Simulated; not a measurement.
# Tm2Pt4, PBE: a self-consistent calculation at fixed positions

Program: an electronic-structure code (development build), plane waves with its own PAW datasets. The cell matches entry 2310232 of the Crystallography Open Database, at 0.989 times its volume per atom.

## Input

Lengths are in Å, energies in eV and positions fractional. Keys for the starting density, mixing and convergence are left out.

```yaml
crystal:
  lattice:
    - [0.0, 3.7637432, 3.7637432]
    - [3.7637432, 0.0, 3.7637432]
    - [3.7637432, 3.7637432, 0.0]
  atoms:
    - { symbol: Tm, position: [0.0, 0.0, 0.0], spin: 2.0 }
    - { symbol: Tm, position: [0.25, 0.25, 0.25], spin: -2.0 }
    - { symbol: Pt, position: [0.625, 0.625, 0.625] }
    - { symbol: Pt, position: [0.125, 0.625, 0.625] }
    - { symbol: Pt, position: [0.625, 0.625, 0.125] }
    - { symbol: Pt, position: [0.625, 0.125, 0.625] }
kpoints:
  mp_grid: { grid: [4, 4, 4], shift: [0.0, 0.0, 0.0] }
magnetization:
  spin_polarized: true
scf:
  occupations: { method: gaussian, width: 0.0766 }
hamiltonian:
  pseudopotentials: { kind: paw }
  xc: pbe
basis:
  ecutwfc: 420
```

## Result

- Free energy: -75921.2516 eV per cell, -12653.5419 eV per atom (its zero depends on the PAW datasets)
- Energy extrapolated to zero smearing: -75921.2261 eV per cell
- Valence electrons: 118
- k-points at the start of the run: 36 (the crystal's symmetry wasn't imposed)
- Spin: collinear
- Total spin moment of the cell: about 0.0 μB

Electrons near each atom are the smooth valence density's integral over a sphere (radii in Å: Tm 1.40, Pt 1.40). The spheres may overlap, only waves up to 11 Å⁻¹ are summed, and the values aren't ionic charges. The spin moments are the program's own, from other spheres that don't overlap.

| Atom | Electrons | Spin moment, μB |
|---|---|---|
| Tm 1 | 20.93 | 1.42 |
| Tm 2 | 20.94 | -1.42 |
| Pt 3 | 17.31 | 0.00 |
| Pt 4 | 17.31 | 0.00 |
| Pt 5 | 17.31 | 0.00 |
| Pt 6 | 17.31 | 0.00 |

Long-wave Fourier components of the smooth valence density, as its integral over the cell times exp(-iG·r), in electrons:

| h k l | d, Å | Re | Im |
|---|---|---|---|
| 0 1 0 | 4.346 | -1.14 | 1.14 |
| 1 0 0 | 4.346 | -1.14 | 1.14 |
| 0 0 1 | 4.346 | -1.14 | 1.14 |
| 1 1 1 | 4.346 | -1.14 | -1.14 |
| 1 -1 0 | 2.661 | 29.1 | 0.00 |
| 0 1 -1 | 2.661 | 29.1 | 0.00 |
| 1 0 -1 | 2.661 | 29.1 | 0.00 |
| 1 2 1 | 2.661 | 29.1 | 0.00 |
| 2 1 1 | 2.661 | 29.1 | 0.00 |
| 1 1 2 | 2.661 | 29.1 | 0.00 |
| 0 1 2 | 2.270 | 24.1 | 24.1 |
| 0 2 1 | 2.270 | 24.1 | 24.1 |
| 1 0 2 | 2.270 | 24.1 | 24.1 |
| 1 1 -1 | 2.270 | 24.1 | -24.1 |

A later search on this cell and these settings reached a state 1.7 meV per atom lower, so the state above isn't the ground state. An open f shell has many self-consistent states, and a run often ends in a higher one.
